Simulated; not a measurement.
# La4Ag2Zn10, a composed functional: a self-consistent calculation at fixed positions

Program: an electronic-structure code (development build), plane waves with its own PAW datasets. The cell is a known structure type with other elements put in, at an estimated volume. It was generated, and needn't be a real material.

## Input

Lengths are in Å, energies in eV and positions fractional. Keys for the starting density, mixing and convergence are left out.

```yaml
crystal:
  lattice:
    - [4.417839, 0.0, 0.0]
    - [2.20892, -8.233543, 0.0]
    - [0.0, 0.0, -9.033716]
  atoms:
    - { symbol: La, position: [0.79623, 0.40754, 0.75] }
    - { symbol: La, position: [0.20377, 0.59246, 0.25] }
    - { symbol: La, position: [0.0, 0.0, 0.0] }
    - { symbol: La, position: [0.0, 0.0, 0.5] }
    - { symbol: Ag, position: [0.44645, 0.1071, 0.75] }
    - { symbol: Ag, position: [0.55355, 0.8929, 0.25] }
    - { symbol: Zn, position: [0.18524, 0.62952, 0.89111] }
    - { symbol: Zn, position: [0.81476, 0.37048, 0.39111] }
    - { symbol: Zn, position: [0.81476, 0.37048, 0.10889] }
    - { symbol: Zn, position: [0.18524, 0.62952, 0.60889] }
    - { symbol: Zn, position: [0.34238, 0.31524, 0.98427] }
    - { symbol: Zn, position: [0.65762, 0.68476, 0.48427] }
    - { symbol: Zn, position: [0.65762, 0.68476, 0.01573] }
    - { symbol: Zn, position: [0.34238, 0.31524, 0.51573] }
    - { symbol: Zn, position: [0.60771, 0.78458, 0.75] }
    - { symbol: Zn, position: [0.39229, 0.21542, 0.25] }
kpoints:
  mp_grid: { grid: [4, 3, 2], shift: [0.0, 0.5, 0.5] }
magnetization:
  spin_polarized: false
scf:
  occupations: { method: fermi_dirac }
  lower_state_search: "off"
hamiltonian:
  pseudopotentials: { kind: paw }
  xc: { exchange: b88, correlation: vwn5 }
basis:
  ecutwfc: 420
```

## Result

- Free energy: -74307.8753 eV per cell, -4644.2422 eV per atom (its zero depends on the PAW datasets)
- Energy extrapolated to zero smearing: -74307.6718 eV per cell
- Valence electrons: 202
- k-points at the start of the run: 7
- Spin: not polarised

Electrons near each atom are the smooth valence density's integral over a sphere (radii in Å: La 1.40, Ag 1.40, Zn 1.40). The spheres may overlap, only waves up to 11 Å⁻¹ are summed, and the values aren't ionic charges.

| Atom | Electrons |
|---|---|
| La 1 | 8.38 |
| La 2 | 8.38 |
| La 3 | 8.19 |
| La 4 | 8.19 |
| Ag 5 | 18.20 |
| Ag 6 | 18.20 |
| Zn 7 | 11.47 |
| Zn 8 | 11.47 |
| Zn 9 | 11.47 |
| Zn 10 | 11.47 |
| Zn 11 | 11.48 |
| Zn 12 | 11.48 |
| Zn 13 | 11.48 |
| Zn 14 | 11.48 |
| Zn 15 | 11.33 |
| Zn 16 | 11.33 |

Long-wave Fourier components of the smooth valence density, as its integral over the cell times exp(-iG·r), in electrons:

| h k l | d, Å | Re | Im |
|---|---|---|---|
| 0 1 0 | 8.233 | -13.4 | 0.00 |
| 0 1 1 | 6.085 | -6.84 | 0.00 |
| 0 1 -1 | 6.085 | 6.84 | 0.00 |
| 0 0 2 | 4.517 | -3.90 | 0.00 |
| 1 0 0 | 4.267 | -34.3 | 0.00 |
| 1 1 0 | 4.267 | -34.3 | 0.00 |
| 0 2 0 | 4.117 | -22.9 | 0.00 |
| 0 1 2 | 3.960 | -26.2 | 0.00 |
| 0 1 -2 | 3.960 | -26.2 | 0.00 |
| 1 0 1 | 3.858 | 12.2 | 0.00 |
| 1 0 -1 | 3.858 | -12.2 | 0.00 |
| 1 1 1 | 3.858 | -12.2 | 0.00 |
| 1 1 -1 | 3.858 | 12.2 | 0.00 |
| 0 2 1 | 3.746 | 31.2 | 0.00 |

This state isn't known to be the ground state.
